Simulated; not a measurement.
# UN, PBE: a self-consistent calculation at fixed positions

Program: an electronic-structure code (development build), plane waves with its own PAW datasets. The cell is a known structure type with other elements put in, at an estimated volume. It was generated, and needn't be a real material.

## Input

Lengths are in Å, energies in eV and positions fractional. Keys for the starting density, mixing and convergence are left out.

```yaml
crystal:
  lattice:
    - [0.0, 2.496003, 2.496003]
    - [2.496003, 0.0, 2.496003]
    - [2.496003, 2.496003, 0.0]
  atoms:
    - { symbol: U, position: [0.0, 0.0, 0.0] }
    - { symbol: "N", position: [0.5, 0.5, 0.5] }
kpoints:
  mp_grid: { grid: [6, 6, 6], shift: [0.0, 0.0, 0.0] }
magnetization:
  spin_polarized: false
scf:
  occupations: { method: gaussian, width: 0.2931 }
  lower_state_search: "off"
hamiltonian:
  pseudopotentials: { kind: paw }
  xc: pbe
basis:
  ecutwfc: 420
```

## Result

- Free energy: -14477.0332 eV per cell, -7238.5166 eV per atom (its zero depends on the PAW datasets)
- Energy extrapolated to zero smearing: -14476.9197 eV per cell
- Valence electrons: 19
- k-points at the start of the run: 16
- Spin: not polarised

Electrons near each atom are the smooth valence density's integral over a sphere (radii in Å: U 1.40, N 1.02). The spheres may overlap, only waves up to 11 Å⁻¹ are summed, and the values aren't ionic charges.

| Atom | Electrons |
|---|---|
| U 1 | 10.95 |
| N 2 | 4.84 |

Long-wave Fourier components of the smooth valence density, as the integral over the cell of the density times exp(-iG·r), in electrons:

| h k l | d, Å | Re | Im |
|---|---|---|---|
| 0 0 1 | 2.882 | 1.75 | 0.00 |
| 0 1 0 | 2.882 | 1.75 | 0.00 |
| 1 0 0 | 2.882 | 1.75 | 0.00 |
| 1 1 1 | 2.882 | 1.75 | 0.00 |
| 0 1 1 | 2.496 | 6.59 | 0.00 |
| 1 0 1 | 2.496 | 6.59 | 0.00 |
| 1 1 0 | 2.496 | 6.59 | 0.00 |
| 0 1 -1 | 1.765 | 2.70 | 0.00 |
| 1 0 -1 | 1.765 | 2.70 | 0.00 |
| 1 1 2 | 1.765 | 2.70 | 0.00 |
| 1 2 1 | 1.765 | 2.70 | 0.00 |
| 1 -1 0 | 1.765 | 2.70 | 0.00 |
| 2 1 1 | 1.765 | 2.70 | 0.00 |
| 0 1 2 | 1.505 | -0.73 | 0.00 |

This state isn't known to be the ground state.
